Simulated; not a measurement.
# GdO2Rb, PBE: a self-consistent calculation at fixed positions

Program: an electronic-structure code (development build), plane waves with its own PAW datasets. The cell matches entry 1534332 of the Crystallography Open Database, at 1.032 times its volume per atom.

## Input

Lengths are in Å, energies in eV and positions fractional. Keys for the starting density, mixing and convergence are left out.

```yaml
crystal:
  lattice:
    - [3.585793, 0.0, 0.0]
    - [-1.792896, 3.105389, 0.0]
    - [-1.792896, 1.03513, 6.596191]
  atoms:
    - { symbol: Gd, position: [0.5, 0.5, 0.5] }
    - { symbol: O, position: [0.22, 0.78, 0.66] }
    - { symbol: O, position: [0.78, 0.22, 0.34] }
    - { symbol: Rb, position: [0.0, 0.0, 0.0] }
kpoints:
  mp_grid: { grid: [6, 6, 3], shift: [0.5, 0.5, 0.5] }
magnetization:
  spin_polarized: false
scf:
  occupations: { method: fermi_dirac }
  lower_state_search: "off"
hamiltonian:
  pseudopotentials: { kind: paw }
  xc: pbe
basis:
  ecutwfc: 420
```

## Result

- Free energy: -13732.3523 eV per cell, -3433.0881 eV per atom (its zero depends on the PAW datasets)
- Energy extrapolated to zero smearing: -13731.9846 eV per cell
- Valence electrons: 39
- k-points at the start of the run: 33
- Spin: not polarised

Electrons near each atom are the smooth valence density's integral over a sphere (radii in Å: Gd 1.40, O 0.95, Rb 1.40). The spheres may overlap, only waves up to 11 Å⁻¹ are summed, and the values aren't ionic charges.

| Atom | Electrons |
|---|---|
| Gd 1 | 15.98 |
| O 2 | 5.63 |
| O 3 | 5.63 |
| Rb 4 | 7.49 |

Long-wave Fourier components of the smooth valence density, as its integral over the cell times exp(-iG·r), in electrons:

| h k l | d, Å | Re | Im |
|---|---|---|---|
| 0 0 1 | 6.596 | -14.6 | 0.00 |
| 0 0 2 | 3.298 | 11.8 | 0.00 |
| 0 1 0 | 3.068 | -4.66 | 0.00 |
| 1 0 0 | 3.068 | -4.66 | 0.00 |
| 1 -1 -1 | 3.068 | -4.66 | 0.00 |
| 0 1 1 | 2.963 | 6.08 | 0.00 |
| 1 0 -1 | 2.963 | 6.08 | 0.00 |
| 1 -1 0 | 2.963 | 6.08 | 0.00 |
| 1 0 1 | 2.630 | 18.9 | 0.00 |
| 0 1 -1 | 2.630 | 18.9 | 0.00 |
| 1 -1 -2 | 2.630 | 18.9 | 0.00 |
| 0 1 2 | 2.443 | 0.55 | 0.00 |
| 1 0 -2 | 2.443 | 0.55 | 0.00 |
| 1 -1 1 | 2.443 | 0.55 | 0.00 |

This state isn't known to be the ground state.
